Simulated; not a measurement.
# ZnLa, r2SCAN: a self-consistent calculation at fixed positions

Program: an electronic-structure code (development build), plane waves with its own PAW datasets. The cell is a known structure type with other elements put in, at an estimated volume. It was generated, and needn't be a real material.

## Input

Lengths are in Å, energies in eV and positions fractional. Keys for the starting density, mixing and convergence are left out.

```yaml
crystal:
  lattice:
    - [3.687892, 0.0, 0.0]
    - [0.0, 3.687892, 0.0]
    - [0.0, 0.0, 3.687892]
  atoms:
    - { symbol: Zn, position: [0.0, 0.0, 0.0] }
    - { symbol: La, position: [0.5, 0.5, 0.5] }
kpoints:
  mp_grid: { grid: [5, 5, 5], shift: [0.0, 0.0, 0.0] }
magnetization:
  spin_polarized: false
scf:
  occupations: { method: methfessel_paxton, width: 0.0343 }
  lower_state_search: "off"
hamiltonian:
  pseudopotentials: { kind: paw }
  xc: r2scan
basis:
  ecutwfc: 500
```

## Result

- Free energy: -9591.0191 eV per cell, -4795.5095 eV per atom (its zero depends on the PAW datasets)
- Energy extrapolated to zero smearing: -9591.0188 eV per cell
- Valence electrons: 23
- k-points at the start of the run: 10
- Spin: not polarised

Electrons near each atom are the smooth valence density's integral over a sphere (radii in Å: Zn 1.40, La 1.40). The spheres may overlap, only waves up to 11 Å⁻¹ are summed, and the values aren't ionic charges.

| Atom | Electrons |
|---|---|
| Zn 1 | 11.27 |
| La 2 | 8.22 |

Long-wave Fourier components of the smooth valence density, as its integral over the cell times exp(-iG·r), in electrons:

| h k l | d, Å | Re | Im |
|---|---|---|---|
| 0 0 1 | 3.688 | 4.04 | 0.00 |
| 0 1 0 | 3.688 | 4.04 | 0.00 |
| 1 0 0 | 3.688 | 4.04 | 0.00 |
| 0 1 1 | 2.608 | 10.7 | 0.00 |
| 0 1 -1 | 2.608 | 10.7 | 0.00 |
| 1 0 1 | 2.608 | 10.7 | 0.00 |
| 1 0 -1 | 2.608 | 10.7 | 0.00 |
| 1 1 0 | 2.608 | 10.7 | 0.00 |
| 1 -1 0 | 2.608 | 10.7 | 0.00 |
| 1 1 1 | 2.129 | 4.80 | 0.00 |
| 1 1 -1 | 2.129 | 4.80 | 0.00 |
| 1 -1 1 | 2.129 | 4.80 | 0.00 |
| 1 -1 -1 | 2.129 | 4.80 | 0.00 |
| 0 0 2 | 1.844 | 6.90 | 0.00 |

This state isn't known to be the ground state.
